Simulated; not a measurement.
# Cs2Rh2I6, a composed functional: a self-consistent calculation at fixed positions

Program: an electronic-structure code (development build), plane waves with its own PAW datasets. The cell is a known structure type with other elements put in, then strained and with its atoms displaced. It was generated, and needn't be a real material.

## Input

Lengths are in Å, energies in eV and positions fractional. Keys for the starting density, mixing and convergence are left out.

```yaml
crystal:
  lattice:
    - [8.051552, -0.067464, 0.078546]
    - [-4.084202, 7.098939, -0.043782]
    - [0.065802, -0.004362, 6.813205]
  atoms:
    - { symbol: Cs, position: [0.320709, 0.658209, 0.753175] }
    - { symbol: Cs, position: [0.669574, 0.345966, 0.265432] }
    - { symbol: Rh, position: [0.007081, 0.008278, 0.990294] }
    - { symbol: Rh, position: [0.006622, 0.010156, 0.494181] }
    - { symbol: I, position: [0.151724, 0.30723, 0.2515] }
    - { symbol: I, position: [0.843636, 0.166203, 0.753269] }
    - { symbol: I, position: [0.684627, 0.841053, 0.248294] }
    - { symbol: I, position: [0.833921, 0.680344, 0.751761] }
    - { symbol: I, position: [0.170879, 0.851209, 0.261219] }
    - { symbol: I, position: [0.305676, 0.152407, 0.747445] }
kpoints:
  mp_grid: { grid: [3, 3, 3], shift: [0.0, 0.5, 0.5] }
magnetization:
  spin_polarized: false
scf:
  occupations: { method: fermi_dirac }
  lower_state_search: "off"
hamiltonian:
  pseudopotentials: { kind: paw }
  xc: { exchange: { b88: 0.89, pbe: 0.11 }, correlation: vwn5 }
basis:
  ecutwfc: 420
```

## Result

- Free energy: -70018.4079 eV per cell, -7001.8408 eV per atom (its zero depends on the PAW datasets)
- Energy extrapolated to zero smearing: -70018.2685 eV per cell
- Valence electrons: 154
- k-points at the start of the run: 14
- Spin: not polarised

Electrons near each atom are the smooth valence density's integral over a sphere (radii in Å: Cs 1.40, Rh 1.40, I 1.40). The spheres may overlap, only waves up to 11 Å⁻¹ are summed, and the values aren't ionic charges.

| Atom | Electrons |
|---|---|
| Cs 1 | 6.70 |
| Cs 2 | 6.70 |
| Rh 3 | 16.10 |
| Rh 4 | 16.11 |
| I 5 | 15.17 |
| I 6 | 15.15 |
| I 7 | 15.14 |
| I 8 | 15.14 |
| I 9 | 15.15 |
| I 10 | 15.18 |

Long-wave Fourier components of the smooth valence density, as its integral over the cell times exp(-iG·r), in electrons:

| h k l | d, Å | Re | Im |
|---|---|---|---|
| 0 1 0 | 7.064 | 45.0 | -2.68 |
| 1 -1 0 | 7.045 | 45.4 | 0.31 |
| 1 0 0 | 6.945 | 45.4 | -1.80 |
| 0 0 1 | 6.812 | -1.37 | 0.44 |
| 1 -1 1 | 4.941 | 11.2 | 1.61 |
| 0 1 -1 | 4.906 | -11.2 | 1.58 |
| 1 0 1 | 4.903 | -11.1 | 2.54 |
| 0 1 1 | 4.901 | 10.7 | -1.08 |
| 1 -1 -1 | 4.855 | -10.3 | 1.54 |
| 1 0 -1 | 4.824 | 10.9 | -0.44 |
| 1 -2 0 | 4.095 | 10.9 | 1.42 |
| 1 1 0 | 4.036 | 10.9 | -8.31 |
| 2 -1 0 | 4.025 | 10.8 | 1.14 |
| 0 2 0 | 3.532 | -12.8 | -3.35 |

This state isn't known to be the ground state.
